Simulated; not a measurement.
# PrCo2B2, r2SCAN: a self-consistent calculation at fixed positions

Program: an electronic-structure code (development build), plane waves with its own PAW datasets. The cell is a known structure type with other elements put in, at an estimated volume. It was generated, and needn't be a real material.

## Input

Lengths are in Å, energies in eV and positions fractional. Keys for the starting density, mixing and convergence are left out.

```yaml
crystal:
  lattice:
    - [0.0, 3.612778, 0.0]
    - [3.612778, 0.0, 0.0]
    - [1.806389, 1.806389, -4.741707]
  atoms:
    - { symbol: Pr, position: [0.0, 0.0, 0.0] }
    - { symbol: Co, position: [0.75, 0.25, 0.5] }
    - { symbol: Co, position: [0.25, 0.75, 0.5] }
    - { symbol: B, position: [0.375, 0.375, 0.25] }
    - { symbol: B, position: [0.625, 0.625, 0.75] }
kpoints:
  mp_grid: { grid: [5, 5, 4], shift: [0.0, 0.0, 0.5] }
magnetization:
  spin_polarized: false
scf:
  occupations: { method: fermi_dirac }
  lower_state_search: standard
hamiltonian:
  pseudopotentials: { kind: paw }
  xc: r2scan
basis:
  ecutwfc: 500
```

## Result

- Free energy: -17525.3491 eV per cell, -3505.0698 eV per atom (its zero depends on the PAW datasets)
- Energy extrapolated to zero smearing: -17525.2217 eV per cell
- Valence electrons: 53
- k-points at the start of the run: 30
- Spin: not polarised

Electrons near each atom are the smooth valence density's integral over a sphere (radii in Å: Pr 1.40, Co 1.39, B 1.15). The spheres may overlap, only waves up to 11 Å⁻¹ are summed, and the values aren't ionic charges.

| Atom | Electrons |
|---|---|
| Pr 1 | 10.50 |
| Co 2 | 17.16 |
| Co 3 | 17.16 |
| B 4 | 2.76 |
| B 5 | 2.76 |

Long-wave Fourier components of the smooth valence density, as its integral over the cell times exp(-iG·r), in electrons:

| h k l | d, Å | Re | Im |
|---|---|---|---|
| 0 0 1 | 4.742 | -21.0 | 0.00 |
| 0 1 0 | 3.376 | 4.22 | 0.00 |
| 0 1 1 | 3.376 | 4.22 | 0.00 |
| 1 0 0 | 3.376 | 4.22 | 0.00 |
| 1 0 1 | 3.376 | 4.22 | 0.00 |
| 1 1 1 | 2.555 | -16.8 | 0.00 |
| 1 -1 0 | 2.555 | -16.8 | 0.00 |
| 0 1 2 | 2.379 | 4.84 | 0.00 |
| 0 1 -1 | 2.379 | 4.84 | 0.00 |
| 1 0 2 | 2.379 | 4.84 | 0.00 |
| 1 0 -1 | 2.379 | 4.84 | 0.00 |
| 0 0 2 | 2.371 | 23.6 | 0.00 |
| 1 1 0 | 2.249 | 24.2 | 0.00 |
| 1 1 2 | 2.249 | 24.2 | 0.00 |

This state isn't known to be the ground state.
